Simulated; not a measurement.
# Au2Yb, a composed functional: a self-consistent calculation at fixed positions

Program: an electronic-structure code (development build), plane waves with its own PAW datasets. The cell is a known structure type with other elements put in, then strained and with its atoms displaced. It was generated, and needn't be a real material.

## Input

Lengths are in Å, energies in eV and positions fractional. Keys for the starting density, mixing and convergence are left out.

```yaml
crystal:
  lattice:
    - [0.021291, 3.598954, 0.036217]
    - [3.515348, 0.021291, -0.020135]
    - [1.792897, 1.765915, -4.303561]
  atoms:
    - { symbol: Au, position: [0.355318, 0.323723, 0.339615] }
    - { symbol: Au, position: [0.702618, 0.63303, 0.671016] }
    - { symbol: Yb, position: [0.986121, 0.002512, 0.027895] }
kpoints:
  mp_grid: { grid: [5, 6, 4], shift: [0.0, 0.0, 0.0] }
magnetization:
  spin_polarized: false
scf:
  occupations: { method: fermi_dirac }
  lower_state_search: "off"
hamiltonian:
  pseudopotentials: { kind: paw }
  xc: { exchange: { pbe: 0.13, slater: 0.87 }, correlation: vwn5 }
basis:
  ecutwfc: 420
```

## Result

- Free energy: -39434.3317 eV per cell, -13144.7772 eV per atom (its zero depends on the PAW datasets)
- Energy extrapolated to zero smearing: -39434.2568 eV per cell
- Valence electrons: 62
- k-points at the start of the run: 62
- Spin: not polarised

Electrons near each atom are the smooth valence density's integral over a sphere (radii in Å: Au 1.40, Yb 1.40). The spheres may overlap, only waves up to 11 Å⁻¹ are summed, and the values aren't ionic charges.

| Atom | Electrons |
|---|---|
| Au 1 | 18.04 |
| Au 2 | 18.02 |
| Yb 3 | 22.34 |

Long-wave Fourier components of the smooth valence density, as the integral over the cell of the density times exp(-iG·r), in electrons:

| h k l | d, Å | Re | Im |
|---|---|---|---|
| 0 0 1 | 4.311 | 4.22 | -2.91 |
| 1 0 0 | 3.345 | 5.78 | 3.68 |
| 1 0 1 | 3.297 | 4.08 | 1.36 |
| 0 1 1 | 3.268 | 6.23 | -4.40 |
| 0 1 0 | 3.242 | 3.20 | -2.19 |
| 1 1 1 | 2.530 | 34.2 | -3.08 |
| 1 -1 0 | 2.499 | 32.7 | -4.53 |
| 1 0 -1 | 2.268 | 29.8 | 0.94 |
| 0 1 2 | 2.238 | 29.0 | -3.57 |
| 1 0 2 | 2.224 | 28.8 | -7.50 |
| 0 1 -1 | 2.212 | 29.1 | 4.84 |
| 1 1 0 | 2.188 | 5.35 | 1.28 |
| 1 -1 -1 | 2.183 | 3.13 | 6.32 |
| 1 1 2 | 2.176 | 3.88 | -2.60 |

This state isn't known to be the ground state.
